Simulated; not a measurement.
# Pd3Cr3As3, r2SCAN: a self-consistent calculation at fixed positions

Program: an electronic-structure code (development build), plane waves with its own PAW datasets. The cell is a known structure type with other elements put in, then strained and with its atoms displaced. It was generated, and needn't be a real material.

## Input

Lengths are in Å, energies in eV and positions fractional. Keys for the starting density, mixing and convergence are left out.

```yaml
crystal:
  lattice:
    - [6.351865, 0.043064, -0.090622]
    - [-3.138638, 5.616593, 0.101546]
    - [-0.052778, 0.037817, 3.846769]
  atoms:
    - { symbol: Pd, position: [0.22645, 0.960393, 0.979134] }
    - { symbol: Pd, position: [0.728546, 0.739703, 0.008885] }
    - { symbol: Pd, position: [0.014136, 0.261801, 0.993543] }
    - { symbol: Cr, position: [0.594874, 0.997637, 0.478237] }
    - { symbol: Cr, position: [0.391591, 0.388257, 0.504349] }
    - { symbol: Cr, position: [0.007229, 0.597789, 0.501427] }
    - { symbol: As, position: [0.95385, 0.982787, 0.513319] }
    - { symbol: As, position: [0.301194, 0.642425, 0.052986] }
    - { symbol: As, position: [0.671142, 0.321264, 0.992743] }
kpoints:
  mp_grid: { grid: [3, 3, 5], shift: [0.5, 0.0, 0.5] }
magnetization:
  spin_polarized: false
scf:
  occupations: { method: fermi_dirac }
  lower_state_search: "off"
hamiltonian:
  pseudopotentials: { kind: paw }
  xc: r2scan
basis:
  ecutwfc: 500
```

## Result

- Free energy: -45696.4641 eV per cell, -5077.3849 eV per atom (its zero depends on the PAW datasets)
- Energy extrapolated to zero smearing: -45696.2679 eV per cell
- Valence electrons: 141
- k-points at the start of the run: 23
- Spin: not polarised

Electrons near each atom are the smooth valence density's integral over a sphere (radii in Å: Pd 1.40, Cr 1.40, As 1.40). The spheres may overlap, only waves up to 11 Å⁻¹ are summed, and the values aren't ionic charges.

| Atom | Electrons |
|---|---|
| Pd 1 | 17.57 |
| Pd 2 | 17.61 |
| Pd 3 | 17.75 |
| Cr 4 | 13.22 |
| Cr 5 | 13.05 |
| Cr 6 | 13.19 |
| As 7 | 14.62 |
| As 8 | 14.69 |
| As 9 | 14.32 |

Long-wave Fourier components of the smooth valence density, as its integral over the cell times exp(-iG·r), in electrons:

| h k l | d, Å | Re | Im |
|---|---|---|---|
| 0 1 0 | 5.637 | 5.12 | 3.07 |
| 1 0 0 | 5.565 | 10.6 | 0.06 |
| 1 -1 0 | 5.500 | 4.27 | 4.10 |
| 0 0 1 | 3.845 | 19.6 | -1.80 |
| 1 1 0 | 3.254 | 6.61 | 3.38 |
| 1 -2 0 | 3.215 | 3.18 | -5.50 |
| 0 1 1 | 3.207 | -1.38 | 3.46 |
| 1 -1 -1 | 3.203 | -9.32 | -4.05 |
| 1 0 -1 | 3.186 | 0.70 | -6.48 |
| 2 -1 0 | 3.175 | 3.58 | 9.56 |
| 0 1 -1 | 3.147 | -9.18 | -2.03 |
| 1 0 1 | 3.142 | -0.69 | 0.50 |
| 1 -1 1 | 3.102 | 0.78 | 1.71 |
| 0 2 0 | 2.818 | 2.46 | 6.34 |

This state isn't known to be the ground state.
